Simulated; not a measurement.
# Zr2Cl8, a composed functional: a self-consistent calculation at fixed positions

Program: an electronic-structure code (development build), plane waves with its own PAW datasets. The cell is a known structure type with other elements put in, then strained and with its atoms displaced. It was generated, and needn't be a real material.

## Input

Lengths are in Å, energies in eV and positions fractional. Keys for the starting density, mixing and convergence are left out.

```yaml
crystal:
  lattice:
    - [6.433693, 0.023798, -0.020809]
    - [0.027747, 7.532818, -0.025612]
    - [-2.07704, -0.027958, 5.950682]
  atoms:
    - { symbol: Zr, position: [0.49871, 0.344531, 0.253423] }
    - { symbol: Zr, position: [0.533514, 0.672025, 0.748192] }
    - { symbol: Cl, position: [0.243839, 0.607753, 0.989054] }
    - { symbol: Cl, position: [0.719592, 0.628549, 0.490413] }
    - { symbol: Cl, position: [0.729248, 0.412385, 0.965964] }
    - { symbol: Cl, position: [0.289497, 0.4132, 0.529415] }
    - { symbol: Cl, position: [0.238808, 0.153255, 0.026872] }
    - { symbol: Cl, position: [0.73836, 0.14581, 0.477614] }
    - { symbol: Cl, position: [0.772603, 0.862203, 0.976054] }
    - { symbol: Cl, position: [0.262394, 0.875343, 0.512213] }
kpoints:
  mp_grid: { grid: [3, 3, 3], shift: [0.0, 0.0, 0.0] }
magnetization:
  spin_polarized: false
scf:
  occupations: { method: gaussian, width: 0.268 }
  lower_state_search: "off"
hamiltonian:
  pseudopotentials: { kind: paw }
  xc: { exchange: r2scan, correlation: pbesol }
basis:
  ecutwfc: 500
```

## Result

- Free energy: -17116.8515 eV per cell, -1711.6852 eV per atom (its zero depends on the PAW datasets)
- Energy extrapolated to zero smearing: -17116.8515 eV per cell
- Valence electrons: 80
- k-points at the start of the run: 14
- Spin: not polarised

Electrons near each atom are the smooth valence density's integral over a sphere (radii in Å: Zr 1.40, Cl 1.28). The spheres may overlap, only waves up to 11 Å⁻¹ are summed, and the values aren't ionic charges.

| Atom | Electrons |
|---|---|
| Zr 1 | 9.88 |
| Zr 2 | 10.06 |
| Cl 3 | 6.23 |
| Cl 4 | 6.33 |
| Cl 5 | 6.29 |
| Cl 6 | 6.29 |
| Cl 7 | 6.26 |
| Cl 8 | 6.29 |
| Cl 9 | 6.32 |
| Cl 10 | 6.24 |

Long-wave Fourier components of the smooth valence density, as the integral over the cell of the density times exp(-iG·r), in electrons:

| h k l | d, Å | Re | Im |
|---|---|---|---|
| 0 1 0 | 7.532 | -14.5 | 1.64 |
| 1 0 0 | 6.067 | -21.6 | 1.67 |
| 0 0 1 | 5.944 | -0.42 | 1.96 |
| 1 0 -1 | 5.197 | 6.23 | -0.17 |
| 1 1 0 | 4.736 | 8.55 | -0.05 |
| 1 -1 0 | 4.714 | 13.1 | -0.90 |
| 0 1 -1 | 4.682 | 14.4 | 1.02 |
| 0 1 1 | 4.651 | -16.2 | -1.61 |
| 1 1 -1 | 4.298 | -17.2 | 2.22 |
| 1 -1 -1 | 4.258 | 16.0 | -1.30 |
| 0 2 0 | 3.766 | -5.35 | 0.19 |
| 1 0 1 | 3.678 | 1.75 | -0.32 |
| 1 -1 1 | 3.307 | -7.59 | 0.05 |
| 1 1 1 | 3.304 | 7.52 | -0.67 |

This state isn't known to be the ground state.
